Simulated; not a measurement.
# Ba2Sb4, PBE: a self-consistent calculation at fixed positions

Program: an electronic-structure code (development build), plane waves with its own PAW datasets. The cell is a known structure type with other elements put in, at an estimated volume, with no exact symmetry. It was generated, and needn't be a real material.

## Input

Lengths are in Å, energies in eV and positions fractional. Keys for the starting density, mixing and convergence are left out.

```yaml
crystal:
  lattice:
    - [5.15751411, -0.15372814, 0.0098324]
    - [-0.12937652, 4.40371848, 0.07285994]
    - [-1.8645714, 0.21062554, 9.44979568]
  atoms:
    - { symbol: Ba, position: [0.455751, 0.210931, 0.291193] }
    - { symbol: Ba, position: [0.551579, 0.789792, 0.714499] }
    - { symbol: Sb, position: [0.858021, 0.260625, 0.048646] }
    - { symbol: Sb, position: [0.156666, 0.757256, 0.9864] }
    - { symbol: Sb, position: [0.024894, 0.255427, 0.582997] }
    - { symbol: Sb, position: [0.94518, 0.763121, 0.405088] }
kpoints:
  mp_grid: { grid: [4, 4, 2], shift: [0.5, 0.5, 0.0] }
magnetization:
  spin_polarized: false
scf:
  occupations: { method: gaussian, width: 0.2455 }
hamiltonian:
  pseudopotentials: { kind: paw }
  xc: pbe
basis:
  ecutwfc: 420
```

## Result

- Free energy: -37840.7312 eV per cell, -6306.7885 eV per atom (its zero depends on the PAW datasets)
- Energy extrapolated to zero smearing: -37840.7053 eV per cell
- Valence electrons: 80
- k-points at the start of the run: 16
- Spin: not polarised

Electrons near each atom are the smooth valence density's integral over a sphere (radii in Å: Ba 1.40, Sb 1.40). The spheres may overlap, only waves up to 11 Å⁻¹ are summed, and the values aren't ionic charges.

| Atom | Electrons |
|---|---|
| Ba 1 | 7.40 |
| Ba 2 | 7.36 |
| Sb 3 | 13.13 |
| Sb 4 | 13.12 |
| Sb 5 | 13.20 |
| Sb 6 | 13.20 |

Long-wave Fourier components of the smooth valence density, as the integral over the cell of the density times exp(-iG·r), in electrons:

| h k l | d, Å | Re | Im |
|---|---|---|---|
| 0 0 1 | 9.449 | -0.55 | -3.88 |
| 1 0 0 | 5.057 | 25.4 | 1.81 |
| 1 0 -1 | 4.859 | -6.17 | -0.74 |
| 0 0 2 | 4.725 | 20.6 | -3.58 |
| 0 1 0 | 4.396 | 3.18 | -0.07 |
| 1 0 1 | 4.143 | 0.31 | -4.46 |
| 0 1 1 | 4.037 | -3.64 | 0.73 |
| 0 1 -1 | 3.936 | 1.03 | 1.53 |
| 1 0 -2 | 3.835 | 25.5 | 1.24 |
| 1 -1 0 | 3.406 | -10.3 | 0.64 |
| 1 -1 -1 | 3.374 | -4.38 | -1.54 |
| 0 1 2 | 3.273 | -22.5 | 1.69 |
| 1 1 0 | 3.236 | 6.88 | -1.61 |
| 0 1 -2 | 3.167 | 18.7 | -1.29 |

This state isn't known to be the ground state.
